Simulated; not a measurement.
# Ba4Ge2Ga2N2, a composed functional: a self-consistent calculation at fixed positions

Program: an electronic-structure code (development build), plane waves with its own PAW datasets. The cell is strained, with displaced atoms. It was generated, and needn't be a real material.

## Input

Lengths are in Å, energies in eV and positions fractional. Keys for the starting density, mixing and convergence are left out.

```yaml
crystal:
  lattice:
    - [7.16394, -0.206665, -0.096485]
    - [-0.120025, 3.997898, 0.024242]
    - [-3.094311, 0.13663, 8.8262]
  atoms:
    - { symbol: Ba, position: [0.803328, 0.259335, 0.04267] }
    - { symbol: Ba, position: [0.199038, 0.755127, 0.959177] }
    - { symbol: Ba, position: [0.813418, 0.252656, 0.61997] }
    - { symbol: Ba, position: [0.193108, 0.75526, 0.383773] }
    - { symbol: Ge, position: [0.340577, 0.247845, 0.704823] }
    - { symbol: Ge, position: [0.654964, 0.75456, 0.294969] }
    - { symbol: Ga, position: [0.462056, 0.258696, 0.243645] }
    - { symbol: Ga, position: [0.536573, 0.744439, 0.755135] }
    - { symbol: "N", position: [0.188033, 0.262413, 0.171608] }
    - { symbol: "N", position: [0.8129, 0.743977, 0.826824] }
kpoints:
  mp_grid: { grid: [3, 5, 2], shift: [0.0, 0.0, 0.0] }
magnetization:
  spin_polarized: false
scf:
  occupations: { method: fermi_dirac }
  lower_state_search: "off"
hamiltonian:
  pseudopotentials: { kind: paw }
  xc: { exchange: { rpbe: 0.34, pbe: 0.66 }, correlation: pbe }
basis:
  ecutwfc: 420
```

## Result

- Free energy: -40749.2038 eV per cell, -4074.9204 eV per atom (its zero depends on the PAW datasets)
- Energy extrapolated to zero smearing: -40749.1690 eV per cell
- Valence electrons: 104
- k-points at the start of the run: 16
- Spin: not polarised

Electrons near each atom are the smooth valence density's integral over a sphere (radii in Å: Ba 1.40, Ge 1.40, Ga 1.40, N 1.02). The spheres may overlap, only waves up to 11 Å⁻¹ are summed, and the values aren't ionic charges.

| Atom | Electrons |
|---|---|
| Ba 1 | 7.45 |
| Ba 2 | 7.45 |
| Ba 3 | 7.41 |
| Ba 4 | 7.41 |
| Ge 5 | 13.05 |
| Ge 6 | 13.06 |
| Ga 7 | 12.59 |
| Ga 8 | 12.55 |
| N 9 | 4.81 |
| N 10 | 4.80 |

Long-wave Fourier components of the smooth valence density, as its integral over the cell times exp(-iG·r), in electrons:

| h k l | d, Å | Re | Im |
|---|---|---|---|
| 0 0 1 | 8.783 | 1.96 | 0.07 |
| 1 0 0 | 6.722 | -23.1 | -0.46 |
| 1 0 -1 | 6.525 | 3.97 | -0.35 |
| 1 0 1 | 4.627 | 7.11 | 0.53 |
| 1 0 -2 | 4.439 | 34.8 | 0.09 |
| 0 0 2 | 4.392 | -34.9 | -0.38 |
| 0 1 0 | 3.993 | -0.96 | 0.02 |
| 0 1 1 | 3.649 | -2.89 | -0.01 |
| 0 1 -1 | 3.620 | 1.80 | -0.28 |
| 2 0 -1 | 3.574 | 16.2 | 0.32 |
| 1 -1 0 | 3.513 | 13.3 | 0.21 |
| 1 -1 -1 | 3.497 | 2.20 | -0.40 |
| 2 0 0 | 3.361 | -9.14 | 0.30 |
| 1 1 0 | 3.357 | -12.7 | -0.69 |

This state isn't known to be the ground state.
